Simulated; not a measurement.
# SF3, HSE06: a self-consistent calculation at fixed positions

Program: an electronic-structure code (development build), plane waves with its own PAW datasets. The system is an isolated atom, molecule or cluster in a periodic box.

## Input

Lengths are in Å, energies in eV and positions fractional. Keys for the starting density, mixing and convergence are left out.

```yaml
crystal:
  lattice:
    - [14.190941, 0.0, 0.0]
    - [0.0, 14.190941, 0.0]
    - [0.0, 0.0, 14.190941]
  atoms:
    - { symbol: S, position: [0.5, 0.5, 0.5] }
    - { symbol: F, position: [0.605565038, 0.5, 0.543367892] }
    - { symbol: F, position: [0.447217481, 0.591422004, 0.543367892] }
    - { symbol: F, position: [0.447217481, 0.408577996, 0.543367892] }
kpoints:
  mp_grid: { grid: [1, 1, 1], shift: [0, 0, 0] }
magnetization:
  spin_polarized: false
scf:
  occupations: { method: methfessel_paxton, width: 0.0109 }
hamiltonian:
  pseudopotentials: { kind: paw }
  xc: hse06
basis:
  ecutwfc: 420
```

## Result

- Free energy: -3320.5350 eV per cell, -830.1338 eV per atom (its zero depends on the PAW datasets)
- Valence electrons: 27
- k-points at the start of the run: 1
- Spin: not polarised

Electrons near each atom are the smooth valence density's integral over a sphere (radii in Å: S 1.32, F 0.96). The spheres may overlap, only waves up to 11 Å⁻¹ are summed, and the values aren't ionic charges.

| Atom | Electrons |
|---|---|
| S 1 | 7.01 |
| F 2 | 6.78 |
| F 3 | 6.78 |
| F 4 | 6.78 |

Long-wave Fourier components of the smooth valence density, as its integral over the cell times exp(-iG·r), in electrons:

| h k l | d, Å | Re | Im |
|---|---|---|---|
| 0 0 1 | 14.191 | -25.7 | 5.71 |
| 0 1 0 | 14.191 | -24.2 | 0.00 |
| 1 0 0 | 14.191 | -24.2 | -0.25 |
| 0 1 1 | 10.034 | 23.1 | -5.02 |
| 0 1 -1 | 10.034 | 23.1 | 5.02 |
| 1 0 1 | 10.034 | 23.1 | -4.78 |
| 1 0 -1 | 10.034 | 23.0 | 5.26 |
| 1 1 0 | 10.034 | 21.6 | -0.49 |
| 1 -1 0 | 10.034 | 21.6 | -0.49 |
| 1 1 1 | 8.193 | -20.5 | 4.85 |
| 1 1 -1 | 8.193 | -20.7 | -3.92 |
| 1 -1 1 | 8.193 | -20.5 | 4.85 |
| 1 -1 -1 | 8.193 | -20.7 | -3.92 |
| 0 0 2 | 7.096 | 22.0 | -10.6 |

This state isn't known to be the ground state.
